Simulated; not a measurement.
# Rb2Br2, PBE: a self-consistent calculation at fixed positions

Program: an electronic-structure code (development build), plane waves with its own PAW datasets. The cell is strained, with displaced atoms. It was generated, and needn't be a real material.

## Input

Lengths are in Å, energies in eV and positions fractional. Keys for the starting density, mixing and convergence are left out.

```yaml
crystal:
  lattice:
    - [-3.561467, 0.228088, 3.605757]
    - [3.45535, 0.036935, 3.499641]
    - [-0.191153, 6.54858, 0.265024]
  atoms:
    - { symbol: Rb, position: [0.950908, 0.991665, 0.004426] }
    - { symbol: Rb, position: [0.467904, 0.482937, 0.512279] }
    - { symbol: Br, position: [0.024901, 0.944889, 0.509419] }
    - { symbol: Br, position: [0.472881, 0.559271, 0.013922] }
kpoints:
  mp_grid: { grid: [4, 4, 3], shift: [0.5, 0.5, 0.0] }
magnetization:
  spin_polarized: false
scf:
  occupations: { method: fermi_dirac }
  lower_state_search: "off"
hamiltonian:
  pseudopotentials: { kind: paw }
  xc: pbe
basis:
  ecutwfc: 420
```

## Result

- Free energy: -12107.9051 eV per cell, -3026.9763 eV per atom (its zero depends on the PAW datasets)
- Energy extrapolated to zero smearing: -12107.9051 eV per cell
- Valence electrons: 32
- k-points at the start of the run: 24
- Spin: not polarised

Electrons near each atom are the smooth valence density's integral over a sphere (radii in Å: Rb 1.40, Br 1.40). The spheres may overlap, only waves up to 11 Å⁻¹ are summed, and the values aren't ionic charges.

| Atom | Electrons |
|---|---|
| Rb 1 | 7.47 |
| Rb 2 | 7.47 |
| Br 3 | 6.11 |
| Br 4 | 6.11 |

Long-wave Fourier components of the smooth valence density, as its integral over the cell times exp(-iG·r), in electrons:

| h k l | d, Å | Re | Im |
|---|---|---|---|
| 0 0 1 | 6.527 | 0.01 | 0.19 |
| 1 0 0 | 5.050 | -0.17 | -1.07 |
| 0 1 0 | 4.917 | 0.08 | 3.35 |
| 1 0 1 | 4.189 | 2.17 | 2.93 |
| 0 1 1 | 3.955 | 3.02 | 1.01 |
| 0 1 -1 | 3.900 | 2.82 | 0.96 |
| 1 0 -1 | 3.824 | 2.08 | 2.61 |
| 1 1 0 | 3.543 | 17.0 | 3.25 |
| 1 -1 0 | 3.503 | 16.3 | 1.85 |
| 0 0 2 | 3.264 | 15.9 | -1.97 |
| 1 1 1 | 3.219 | -0.24 | -0.92 |
| 1 -1 1 | 3.159 | 0.05 | 4.04 |
| 1 1 -1 | 3.019 | 0.07 | -1.06 |
| 1 -1 -1 | 3.019 | -0.39 | 3.45 |

This state isn't known to be the ground state.
